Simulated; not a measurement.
# Y3Ga3Mg3, PBEsol: a self-consistent calculation at fixed positions

Program: an electronic-structure code (development build), plane waves with its own PAW datasets. The cell is strained, with displaced atoms. It was generated, and needn't be a real material.

## Input

Lengths are in Å, energies in eV and positions fractional. Keys for the starting density, mixing and convergence are left out.

```yaml
crystal:
  lattice:
    - [3.702356, 6.332459, -0.059545]
    - [-3.676917, 6.317771, -0.098551]
    - [0.023721, -0.055509, 4.432446]
  atoms:
    - { symbol: "Y", position: [0.545765, 0.466762, 0.507295] }
    - { symbol: "Y", position: [0.426305, 0.997553, 0.523795] }
    - { symbol: "Y", position: [0.999097, 0.571699, 0.511856] }
    - { symbol: Ga, position: [0.291003, 0.383226, 0.982117] }
    - { symbol: Ga, position: [0.632939, 0.66483, 0.019939] }
    - { symbol: Ga, position: [0.985232, 0.010451, 0.486123] }
    - { symbol: Mg, position: [0.237228, 0.779685, 0.015377] }
    - { symbol: Mg, position: [0.745367, 0.006148, 0.94039] }
    - { symbol: Mg, position: [0.00447, 0.239094, 0.947567] }
kpoints:
  mp_grid: { grid: [3, 3, 4], shift: [0.0, 0.0, 0.0] }
magnetization:
  spin_polarized: false
scf:
  occupations: { method: fermi_dirac }
  lower_state_search: "off"
hamiltonian:
  pseudopotentials: { kind: paw }
  xc: pbesol
basis:
  ecutwfc: 420
```

## Result

- Free energy: -28354.7881 eV per cell, -3150.5320 eV per atom (its zero depends on the PAW datasets)
- Energy extrapolated to zero smearing: -28354.7405 eV per cell
- Valence electrons: 102
- k-points at the start of the run: 19
- Spin: not polarised

Electrons near each atom are the smooth valence density's integral over a sphere (radii in Å: Y 1.40, Ga 1.40, Mg 1.40). The spheres may overlap, only waves up to 11 Å⁻¹ are summed, and the values aren't ionic charges.

| Atom | Electrons |
|---|---|
| Y 1 | 8.86 |
| Y 2 | 8.84 |
| Y 3 | 8.84 |
| Ga 4 | 12.10 |
| Ga 5 | 12.15 |
| Ga 6 | 12.06 |
| Mg 7 | 9.10 |
| Mg 8 | 8.96 |
| Mg 9 | 9.02 |

Long-wave Fourier components of the smooth valence density, as its integral over the cell times exp(-iG·r), in electrons:

| h k l | d, Å | Re | Im |
|---|---|---|---|
| 1 0 0 | 6.385 | 2.57 | -3.25 |
| 0 1 0 | 6.362 | 0.30 | 3.22 |
| 1 1 0 | 6.324 | 5.17 | -2.41 |
| 0 0 1 | 4.431 | 12.2 | 5.87 |
| 1 -1 0 | 3.689 | 15.4 | 13.9 |
| 0 1 -1 | 3.674 | -12.8 | -1.03 |
| 1 1 -1 | 3.672 | -2.25 | 1.46 |
| 2 1 0 | 3.667 | 13.3 | 2.28 |
| 1 2 0 | 3.654 | 16.4 | 3.80 |
| 1 0 -1 | 3.646 | -5.12 | -4.29 |
| 1 0 1 | 3.635 | -7.19 | -1.52 |
| 0 1 1 | 3.599 | -2.82 | 2.99 |
| 1 1 1 | 3.587 | -6.90 | -3.78 |
| 2 0 0 | 3.193 | 6.50 | -3.59 |

This state isn't known to be the ground state.
